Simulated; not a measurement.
# As4Pr2Ni4, a composed functional +U: a self-consistent calculation at fixed positions

Program: an electronic-structure code (development build), plane waves with its own PAW datasets. The cell is a known structure type with other elements put in, at an estimated volume. It was generated, and needn't be a real material.

## Input

Lengths are in Å, energies in eV and positions fractional. Keys for the starting density, mixing and convergence are left out.

```yaml
crystal:
  lattice:
    - [4.101923, 0.0, 0.0]
    - [0.0, 4.101923, 0.0]
    - [0.0, 0.0, 9.993812]
  atoms:
    - { symbol: As, position: [0.75, 0.25, 0.5] }
    - { symbol: As, position: [0.25, 0.75, 0.5] }
    - { symbol: As, position: [0.25, 0.25, 0.8764] }
    - { symbol: As, position: [0.75, 0.75, 0.1236] }
    - { symbol: Pr, position: [0.25, 0.25, 0.2423] }
    - { symbol: Pr, position: [0.75, 0.75, 0.7577] }
    - { symbol: Ni, position: [0.75, 0.25, 0.0] }
    - { symbol: Ni, position: [0.25, 0.75, 0.0] }
    - { symbol: Ni, position: [0.25, 0.25, 0.6261] }
    - { symbol: Ni, position: [0.75, 0.75, 0.3739] }
kpoints:
  mp_grid: { grid: [5, 5, 2], shift: [0.5, 0.5, 0.5] }
magnetization:
  spin_polarized: false
scf:
  occupations: { method: fermi_dirac, width: 0.0273 }
hamiltonian:
  pseudopotentials: { kind: paw }
  xc: { exchange: { rpw86: 0.6, slater: 0.4 }, correlation: pbesol }
  hubbard:
    projectors: all-electron-ortho-atomic
    sites: [{ species: As, l: p, u_eff: 6.29 }]
basis:
  ecutwfc: 420
```

## Result

- Free energy: -56377.5016 eV per cell, -5637.7502 eV per atom (its zero depends on the PAW datasets)
- Energy extrapolated to zero smearing: -56377.4408 eV per cell
- Valence electrons: 158
- k-points at the start of the run: 6
- Spin: not polarised

Electrons near each atom are the smooth valence density's integral over a sphere (radii in Å: As 1.40, Pr 1.40, Ni 1.38). The spheres may overlap, only waves up to 11 Å⁻¹ are summed, and the values aren't ionic charges.

| Atom | Electrons |
|---|---|
| As 1 | 14.36 |
| As 2 | 14.36 |
| As 3 | 14.49 |
| As 4 | 14.49 |
| Pr 5 | 10.44 |
| Pr 6 | 10.44 |
| Ni 7 | 17.86 |
| Ni 8 | 17.86 |
| Ni 9 | 17.94 |
| Ni 10 | 17.94 |

Eigenvalues of the Hubbard occupation matrices (for one spin):

- As 1 4p: 0.56 0.56 0.71
- As 2 4p: 0.56 0.56 0.71
- As 3 4p: 0.66 0.68 0.68
- As 4 4p: 0.66 0.68 0.68

Long-wave Fourier components of the smooth valence density, as its integral over the cell times exp(-iG·r), in electrons:

| h k l | d, Å | Re | Im |
|---|---|---|---|
| 0 0 1 | 9.994 | 3.38 | 0.00 |
| 0 0 2 | 4.997 | 39.4 | 0.00 |
| 0 1 1 | 3.795 | 22.8 | 0.00 |
| 0 1 -1 | 3.795 | -22.8 | 0.00 |
| 1 0 1 | 3.795 | 22.8 | 0.00 |
| 1 0 -1 | 3.795 | -22.8 | 0.00 |
| 0 0 3 | 3.331 | 10.9 | 0.00 |
| 0 1 2 | 3.171 | -8.22 | 0.00 |
| 0 1 -2 | 3.171 | 8.22 | 0.00 |
| 1 0 2 | 3.171 | -8.22 | 0.00 |
| 1 0 -2 | 3.171 | 8.22 | 0.00 |
| 1 1 0 | 2.901 | -10.5 | 0.00 |
| 1 -1 0 | 2.901 | 10.5 | 0.00 |
| 1 1 1 | 2.786 | 11.3 | 0.00 |

This state isn't known to be the ground state.
